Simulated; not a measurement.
# CsCd4As2, a composed functional +U: a self-consistent calculation at fixed positions

Program: an electronic-structure code (development build), plane waves with its own PAW datasets. The cell is a crystal's, with a point defect. It was generated, and needn't be a real material.

## Input

Lengths are in Å, energies in eV and positions fractional. Keys for the starting density, mixing and convergence are left out.

```yaml
crystal:
  lattice:
    - [4.557496, 0.00437, 0.021069]
    - [0.00437, 4.502327, 0.038934]
    - [0.050517, 0.09335, 10.863563]
  atoms:
    - { symbol: Cs, position: [0.000167, 0.994184, 0.514774] }
    - { symbol: Cd, position: [0.021176, 0.49799, 0.165846] }
    - { symbol: Cd, position: [0.479787, 0.994605, 0.181348] }
    - { symbol: Cd, position: [0.992465, 0.502156, 0.843229] }
    - { symbol: Cd, position: [0.523702, 0.961984, 0.824009] }
    - { symbol: As, position: [0.520034, 0.504482, 0.698349] }
    - { symbol: As, position: [0.031698, 0.985532, 0.984311] }
kpoints:
  mp_grid: { grid: [4, 4, 2], shift: [0.5, 0.0, 0.5] }
magnetization:
  spin_polarized: false
scf:
  occupations: { method: fermi_dirac, width: 0.0673 }
  lower_state_search: "off"
hamiltonian:
  pseudopotentials: { kind: paw }
  xc: { exchange: r2scan, correlation: pbe }
  hubbard:
    projectors: all-electron-ortho-atomic
    sites: [{ species: Cd, l: d, u_eff: 6.07 }]
basis:
  ecutwfc: 500
```

## Result

- Free energy: -48485.6859 eV per cell, -6926.5266 eV per atom (its zero depends on the PAW datasets)
- Energy extrapolated to zero smearing: -48485.6733 eV per cell
- Valence electrons: 119
- k-points at the start of the run: 16
- Spin: not polarised

Electrons near each atom are the smooth valence density's integral over a sphere (radii in Å: Cs 1.40, Cd 1.40, As 1.40). The spheres may overlap, only waves up to 11 Å⁻¹ are summed, and the values aren't ionic charges.

| Atom | Electrons |
|---|---|
| Cs 1 | 6.69 |
| Cd 2 | 18.59 |
| Cd 3 | 18.59 |
| Cd 4 | 18.73 |
| Cd 5 | 18.77 |
| As 6 | 14.15 |
| As 7 | 14.08 |

Eigenvalues of the Hubbard occupation matrices (for one spin):

- Cd 2 4d: 1.00 1.00 1.00 1.00 1.00
- Cd 3 4d: 1.00 1.00 1.00 1.00 1.00
- Cd 4 4d: 1.00 1.00 1.00 1.00 1.00
- Cd 5 4d: 1.00 1.00 1.00 1.00 1.00

Long-wave Fourier components of the smooth valence density, as its integral over the cell times exp(-iG·r), in electrons:

| h k l | d, Å | Re | Im |
|---|---|---|---|
| 0 0 1 | 10.862 | 38.8 | 15.1 |
| 0 0 2 | 5.431 | -28.8 | -4.98 |
| 1 0 0 | 4.557 | 5.22 | -1.96 |
| 0 1 0 | 4.502 | 4.68 | 6.13 |
| 1 0 1 | 4.216 | 6.22 | -13.2 |
| 1 0 -1 | 4.189 | 21.5 | 6.57 |
| 0 1 1 | 4.184 | 4.08 | -7.26 |
| 0 1 -1 | 4.134 | 11.5 | 12.7 |
| 0 0 3 | 3.621 | -42.6 | 2.32 |
| 1 0 2 | 3.507 | 24.4 | 5.68 |
| 0 1 2 | 3.496 | 15.6 | 6.21 |
| 1 0 -2 | 3.475 | 32.7 | -10.9 |
| 0 1 -2 | 3.437 | 20.8 | -9.14 |
| 1 1 0 | 3.206 | -31.4 | -4.94 |

This state isn't known to be the ground state.
